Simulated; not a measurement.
# O8K4As4, a composed functional: a self-consistent calculation at fixed positions

Program: an electronic-structure code (development build), plane waves with its own PAW datasets. The cell is strained, with displaced atoms. It was generated, and needn't be a real material.

## Input

Lengths are in Å, energies in eV and positions fractional. Keys for the starting density, mixing and convergence are left out.

```yaml
crystal:
  lattice:
    - [7.083506, -0.137164, 0.073942]
    - [-0.143476, 7.447245, -0.002064]
    - [0.055751, -0.001488, 5.419038]
  atoms:
    - { symbol: O, position: [0.291937, 0.074999, 0.249439] }
    - { symbol: O, position: [0.732016, 0.934202, 0.753494] }
    - { symbol: O, position: [0.288134, 0.4137, 0.762207] }
    - { symbol: O, position: [0.717513, 0.566749, 0.259996] }
    - { symbol: K, position: [0.357482, 0.392486, 0.250072] }
    - { symbol: K, position: [0.642203, 0.605729, 0.777646] }
    - { symbol: K, position: [0.368866, 0.104162, 0.754706] }
    - { symbol: K, position: [0.628205, 0.895108, 0.241962] }
    - { symbol: O, position: [0.260698, 0.746195, 0.007571] }
    - { symbol: O, position: [0.735574, 0.255452, 0.49137] }
    - { symbol: O, position: [0.738304, 0.251991, 0.001503] }
    - { symbol: O, position: [0.263886, 0.755435, 0.475154] }
    - { symbol: As, position: [0.136757, 0.87339, 0.254514] }
    - { symbol: As, position: [0.855877, 0.12527, 0.763711] }
    - { symbol: As, position: [0.144672, 0.630887, 0.741064] }
    - { symbol: As, position: [0.84956, 0.366609, 0.252303] }
kpoints:
  mp_grid: { grid: [3, 3, 4], shift: [0.5, 0.5, 0.5] }
magnetization:
  spin_polarized: false
scf:
  occupations: { method: fermi_dirac }
  lower_state_search: "off"
hamiltonian:
  pseudopotentials: { kind: paw }
  xc: { exchange: rpbe, correlation: lda }
basis:
  ecutwfc: 420
```

## Result

- Free energy: -30466.4362 eV per cell, -1904.1523 eV per atom (its zero depends on the PAW datasets)
- Energy extrapolated to zero smearing: -30466.4362 eV per cell
- Valence electrons: 144
- k-points at the start of the run: 18
- Spin: not polarised

Electrons near each atom are the smooth valence density's integral over a sphere (radii in Å: O 0.95, K 1.40, As 1.40). The spheres may overlap, only waves up to 11 Å⁻¹ are summed, and the values aren't ionic charges.

| Atom | Electrons |
|---|---|
| O 1 | 5.70 |
| O 2 | 5.84 |
| O 3 | 5.61 |
| O 4 | 5.72 |
| K 5 | 7.91 |
| K 6 | 7.88 |
| K 7 | 7.90 |
| K 8 | 7.88 |
| O 9 | 5.76 |
| O 10 | 5.83 |
| O 11 | 5.86 |
| O 12 | 5.82 |
| As 13 | 14.99 |
| As 14 | 15.27 |
| As 15 | 14.48 |
| As 16 | 15.47 |

Long-wave Fourier components of the smooth valence density, as the integral over the cell of the density times exp(-iG·r), in electrons:

| h k l | d, Å | Re | Im |
|---|---|---|---|
| 0 1 0 | 7.443 | 0.80 | -1.16 |
| 1 0 0 | 7.078 | 6.46 | 0.76 |
| 0 0 1 | 5.418 | 1.93 | -1.78 |
| 1 -1 0 | 5.231 | -27.0 | -1.47 |
| 1 1 0 | 5.033 | 28.0 | 0.86 |
| 0 1 1 | 4.381 | 0.84 | -0.34 |
| 0 1 -1 | 4.380 | 0.08 | -1.21 |
| 1 0 1 | 4.346 | -1.74 | 2.42 |
| 1 0 -1 | 4.260 | -0.29 | 0.92 |
| 1 -1 1 | 3.792 | -25.7 | 4.16 |
| 1 -1 -1 | 3.735 | 29.0 | 0.19 |
| 0 2 0 | 3.721 | -4.27 | 0.93 |
| 1 1 1 | 3.715 | -28.2 | -1.61 |
| 1 1 -1 | 3.661 | 28.0 | 1.22 |

This state isn't known to be the ground state.
